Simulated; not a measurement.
# Cl2Rb2F8, r2SCAN: a self-consistent calculation at fixed positions

Program: an electronic-structure code (development build), plane waves with its own PAW datasets. The cell is a known structure type with other elements put in, at an estimated volume. It was generated, and needn't be a real material.

## Input

Lengths are in Å, energies in eV and positions fractional. Keys for the starting density, mixing and convergence are left out.

```yaml
crystal:
  lattice:
    - [0.0, 6.250852, 0.0]
    - [6.250852, 0.0, 0.0]
    - [3.125426, 3.125426, -5.689039]
  atoms:
    - { symbol: Cl, position: [0.5, 0.0, 0.0] }
    - { symbol: Cl, position: [0.0, 0.5, 0.0] }
    - { symbol: Rb, position: [0.25, 0.25, 0.5] }
    - { symbol: Rb, position: [0.75, 0.75, 0.5] }
    - { symbol: F, position: [0.7667, 0.2667, 0.7668] }
    - { symbol: F, position: [0.2667, 0.4665, 0.7668] }
    - { symbol: F, position: [0.4665, 0.9665, 0.7668] }
    - { symbol: F, position: [0.9665, 0.7667, 0.7668] }
    - { symbol: F, position: [0.7333, 0.5335, 0.2332] }
    - { symbol: F, position: [0.2333, 0.7333, 0.2332] }
    - { symbol: F, position: [0.0335, 0.2333, 0.2332] }
    - { symbol: F, position: [0.5335, 0.0335, 0.2332] }
kpoints:
  mp_grid: { grid: [4, 4, 3], shift: [0.5, 0.5, 0.5] }
magnetization:
  spin_polarized: false
scf:
  occupations: { method: fermi_dirac }
  lower_state_search: "off"
hamiltonian:
  pseudopotentials: { kind: paw }
  xc: r2scan
basis:
  ecutwfc: 500
```

## Result

- Free energy: -15196.1115 eV per cell, -1266.3426 eV per atom (its zero depends on the PAW datasets)
- Energy extrapolated to zero smearing: -15196.1115 eV per cell
- Valence electrons: 88
- k-points at the start of the run: 16
- Spin: not polarised

Electrons near each atom are the smooth valence density's integral over a sphere (radii in Å: Cl 1.28, Rb 1.40, F 0.96). The spheres may overlap, only waves up to 11 Å⁻¹ are summed, and the values aren't ionic charges.

| Atom | Electrons |
|---|---|
| Cl 1 | 6.26 |
| Cl 2 | 6.26 |
| Rb 3 | 7.48 |
| Rb 4 | 7.48 |
| F 5 | 6.65 |
| F 6 | 6.65 |
| F 7 | 6.65 |
| F 8 | 6.65 |
| F 9 | 6.65 |
| F 10 | 6.65 |
| F 11 | 6.65 |
| F 12 | 6.65 |

Long-wave Fourier components of the smooth valence density, as the integral over the cell of the density times exp(-iG·r), in electrons:

| h k l | d, Å | Re | Im |
|---|---|---|---|
| 0 0 1 | 5.689 | 2.57 | 0.00 |
| 1 1 1 | 4.420 | -14.6 | 0.00 |
| 1 -1 0 | 4.420 | -14.6 | 0.00 |
| 1 1 0 | 3.490 | -19.2 | 0.00 |
| 1 1 2 | 3.490 | -19.2 | 0.00 |
| 1 -1 1 | 3.490 | -19.2 | 0.00 |
| 1 -1 -1 | 3.490 | -19.2 | 0.00 |
| 0 2 1 | 3.125 | 1.59 | 0.00 |
| 2 0 1 | 3.125 | 1.59 | 0.00 |
| 0 0 2 | 2.845 | -27.6 | 0.00 |
| 0 2 0 | 2.739 | -3.52 | 0.00 |
| 0 2 2 | 2.739 | -3.52 | 0.00 |
| 2 0 0 | 2.739 | -3.52 | 0.00 |
| 2 0 2 | 2.739 | -3.52 | 0.00 |

This state isn't known to be the ground state.
